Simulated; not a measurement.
# O8Dy2V2, r2SCAN: a self-consistent calculation at fixed positions

Program: an electronic-structure code (development build), plane waves with its own PAW datasets. The cell matches entry 1526060 of the Crystallography Open Database, at 0.967 times its volume per atom.

## Input

Lengths are in Å, energies in eV and positions fractional. Keys for the starting density, mixing and convergence are left out.

```yaml
crystal:
  lattice:
    - [-3.53169656, 3.53169656, 3.12132162]
    - [3.53169656, -3.53169656, 3.12132162]
    - [3.53169656, 3.53169656, -3.12132162]
  atoms:
    - { symbol: O, position: [0.509, 0.324, 0.185] }
    - { symbol: O, position: [0.074, 0.389, 0.315] }
    - { symbol: O, position: [0.139, 0.324, 0.815] }
    - { symbol: O, position: [0.074, 0.759, 0.685] }
    - { symbol: O, position: [0.241, 0.926, 0.315] }
    - { symbol: O, position: [0.676, 0.491, 0.815] }
    - { symbol: O, position: [0.611, 0.926, 0.685] }
    - { symbol: O, position: [0.676, 0.861, 0.185] }
    - { symbol: Dy, position: [0.0, 0.0, 0.0] }
    - { symbol: Dy, position: [0.75, 0.25, 0.5] }
    - { symbol: V, position: [0.5, 0.5, 0.0] }
    - { symbol: V, position: [0.25, 0.75, 0.5] }
kpoints:
  mp_grid: { grid: [4, 4, 4], shift: [0.0, 0.0, 0.0] }
magnetization:
  spin_polarized: false
scf:
  occupations: { method: cold, width: 0.0238 }
hamiltonian:
  pseudopotentials: { kind: paw }
  xc: r2scan
basis:
  ecutwfc: 500
```

## Result

- Free energy: -31626.2701 eV per cell, -2635.5225 eV per atom (its zero depends on the PAW datasets)
- Energy extrapolated to zero smearing: -31626.2673 eV per cell
- Valence electrons: 114
- k-points at the start of the run: 36 (the crystal's symmetry wasn't imposed)
- Spin: not polarised

Electrons near each atom are the smooth valence density's integral over a sphere (radii in Å: O 0.95, Dy 1.40, V 1.40). The spheres may overlap, only waves up to 11 Å⁻¹ are summed, and the values aren't ionic charges.

| Atom | Electrons |
|---|---|
| O 1 | 5.78 |
| O 2 | 5.78 |
| O 3 | 5.78 |
| O 4 | 5.78 |
| O 5 | 5.78 |
| O 6 | 5.78 |
| O 7 | 5.78 |
| O 8 | 5.78 |
| Dy 9 | 17.85 |
| Dy 10 | 17.85 |
| V 11 | 14.87 |
| V 12 | 14.87 |

Long-wave Fourier components of the smooth valence density, as its integral over the cell times exp(-iG·r), in electrons:

| h k l | d, Å | Re | Im |
|---|---|---|---|
| 0 1 0 | 4.678 | 4.61 | -4.62 |
| 0 1 -1 | 4.678 | 4.62 | 4.61 |
| 1 0 0 | 4.678 | 4.61 | 4.62 |
| 1 0 -1 | 4.678 | 4.62 | -4.61 |
| 1 -1 -1 | 3.532 | 51.9 | 0.02 |
| 1 -1 1 | 3.532 | 51.9 | 0.02 |
| 0 1 1 | 2.818 | -3.05 | -3.06 |
| 1 -2 0 | 2.818 | -3.03 | 3.07 |
| 1 -2 1 | 2.818 | -3.07 | -3.03 |
| 2 -1 0 | 2.818 | -3.03 | 3.07 |
| 2 -1 -1 | 2.818 | -3.07 | -3.03 |
| 0 1 -2 | 2.818 | -3.06 | 3.05 |
| 1 0 1 | 2.818 | -3.05 | 3.06 |
| 1 0 -2 | 2.818 | -3.06 | -3.05 |

This state isn't known to be the ground state.
